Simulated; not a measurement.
# Al4Zr2, a composed functional: a self-consistent calculation at fixed positions

Program: an electronic-structure code (development build), plane waves with its own PAW datasets. The cell is a known structure type with other elements put in, then strained and with its atoms displaced. It was generated, and needn't be a real material.

## Input

Lengths are in Å, energies in eV and positions fractional. Keys for the starting density, mixing and convergence are left out.

```yaml
crystal:
  lattice:
    - [0.014854, 3.789246, 3.859951]
    - [3.788849, 0.056414, 3.818391]
    - [3.871233, 3.830071, -0.025971]
  atoms:
    - { symbol: Al, position: [0.626041, 0.61857, 0.625848] }
    - { symbol: Al, position: [0.128461, 0.629909, 0.616619] }
    - { symbol: Al, position: [0.619552, 0.625595, 0.128537] }
    - { symbol: Al, position: [0.630598, 0.125261, 0.614446] }
    - { symbol: Zr, position: [0.008551, 0.993923, 0.012446] }
    - { symbol: Zr, position: [0.249254, 0.247302, 0.251364] }
kpoints:
  mp_grid: { grid: [4, 4, 4], shift: [0.5, 0.0, 0.5] }
magnetization:
  spin_polarized: false
scf:
  occupations: { method: fermi_dirac }
  lower_state_search: "off"
hamiltonian:
  pseudopotentials: { kind: paw }
  xc: { exchange: { rpw86: 0.39, b88: 0.61 }, correlation: pbe }
basis:
  ecutwfc: 420
```

## Result

- Free energy: -10591.5634 eV per cell, -1765.2606 eV per atom (its zero depends on the PAW datasets)
- Energy extrapolated to zero smearing: -10591.5210 eV per cell
- Valence electrons: 36
- k-points at the start of the run: 32
- Spin: not polarised

Electrons near each atom are the smooth valence density's integral over a sphere (radii in Å: Al 1.40, Zr 1.40). The spheres may overlap, only waves up to 11 Å⁻¹ are summed, and the values aren't ionic charges.

| Atom | Electrons |
|---|---|
| Al 1 | 2.24 |
| Al 2 | 2.25 |
| Al 3 | 2.24 |
| Al 4 | 2.26 |
| Zr 5 | 9.97 |
| Zr 6 | 9.97 |

Long-wave Fourier components of the smooth valence density, as its integral over the cell times exp(-iG·r), in electrons:

| h k l | d, Å | Re | Im |
|---|---|---|---|
| 0 0 1 | 4.466 | 6.15 | -7.22 |
| 1 1 1 | 4.427 | 6.23 | 5.56 |
| 1 0 0 | 4.402 | 6.37 | -6.83 |
| 0 1 0 | 4.340 | 6.45 | -6.01 |
| 1 1 0 | 3.852 | 0.19 | -0.29 |
| 0 1 1 | 3.821 | 0.02 | -0.37 |
| 1 0 1 | 3.780 | -0.09 | -0.97 |
| 1 0 -1 | 2.737 | 10.5 | 0.17 |
| 1 1 2 | 2.723 | 10.3 | -0.83 |
| 2 1 1 | 2.704 | 10.2 | -0.66 |
| 0 1 -1 | 2.692 | 10.2 | 0.73 |
| 1 2 1 | 2.689 | 10.2 | -0.17 |
| 1 -1 0 | 2.654 | 9.96 | -0.52 |
| 1 1 -1 | 2.331 | 4.26 | -3.91 |

This state isn't known to be the ground state.
